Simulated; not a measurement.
# Os2P4, PBE: a self-consistent calculation at fixed positions

Program: an electronic-structure code (development build), plane waves with its own PAW datasets. The cell matches entry 4340965 of the Crystallography Open Database, at 1.037 times its volume per atom.

## Input

Lengths are in Å, energies in eV and positions fractional. Keys for the starting density, mixing and convergence are left out.

```yaml
crystal:
  lattice:
    - [5.145937, 0.0, 0.0]
    - [0.0, 5.944907, 0.0]
    - [0.0, 0.0, 2.939306]
  atoms:
    - { symbol: Os, position: [0.0, 0.0, 0.0] }
    - { symbol: Os, position: [0.5, 0.5, 0.5] }
    - { symbol: P, position: [0.1614, 0.3725, 0.0] }
    - { symbol: P, position: [0.8386, 0.6275, 0.0] }
    - { symbol: P, position: [0.6614, 0.1275, 0.5] }
    - { symbol: P, position: [0.3386, 0.8725, 0.5] }
kpoints:
  mp_grid: { grid: [4, 3, 6], shift: [0.0, 0.0, 0.0] }
magnetization:
  spin_polarized: false
scf:
  occupations: { method: fermi_dirac, width: 0.0527 }
  lower_state_search: "off"
hamiltonian:
  pseudopotentials: { kind: paw }
  xc: pbe
basis:
  ecutwfc: 420
```

## Result

- Free energy: -25795.0293 eV per cell, -4299.1716 eV per atom (its zero depends on the PAW datasets)
- Energy extrapolated to zero smearing: -25795.0293 eV per cell
- Valence electrons: 52
- k-points at the start of the run: 24
- Spin: not polarised

Electrons near each atom are the smooth valence density's integral over a sphere (radii in Å: Os 1.40, P 1.39). The spheres may overlap, only waves up to 11 Å⁻¹ are summed, and the values aren't ionic charges.

| Atom | Electrons |
|---|---|
| Os 1 | 15.27 |
| Os 2 | 15.27 |
| P 3 | 4.99 |
| P 4 | 4.99 |
| P 5 | 4.99 |
| P 6 | 4.99 |

Long-wave Fourier components of the smooth valence density, as its integral over the cell times exp(-iG·r), in electrons:

| h k l | d, Å | Re | Im |
|---|---|---|---|
| 1 1 0 | 3.891 | 18.6 | 0.00 |
| 1 -1 0 | 3.891 | 18.6 | 0.00 |
| 0 2 0 | 2.973 | 17.6 | 0.00 |
| 0 1 1 | 2.635 | 12.2 | 0.00 |
| 0 1 -1 | 2.635 | 12.2 | 0.00 |
| 1 2 0 | 2.574 | 3.77 | 0.00 |
| 1 -2 0 | 2.574 | -3.77 | 0.00 |
| 2 0 0 | 2.573 | 13.0 | 0.00 |
| 1 0 1 | 2.552 | 17.6 | 0.00 |
| 1 0 -1 | 2.552 | 17.6 | 0.00 |
| 2 1 0 | 2.361 | -2.23 | 0.00 |
| 2 -1 0 | 2.361 | 2.23 | 0.00 |
| 1 1 1 | 2.345 | -2.02 | 0.00 |
| 1 1 -1 | 2.345 | -2.02 | 0.00 |

This state isn't known to be the ground state.
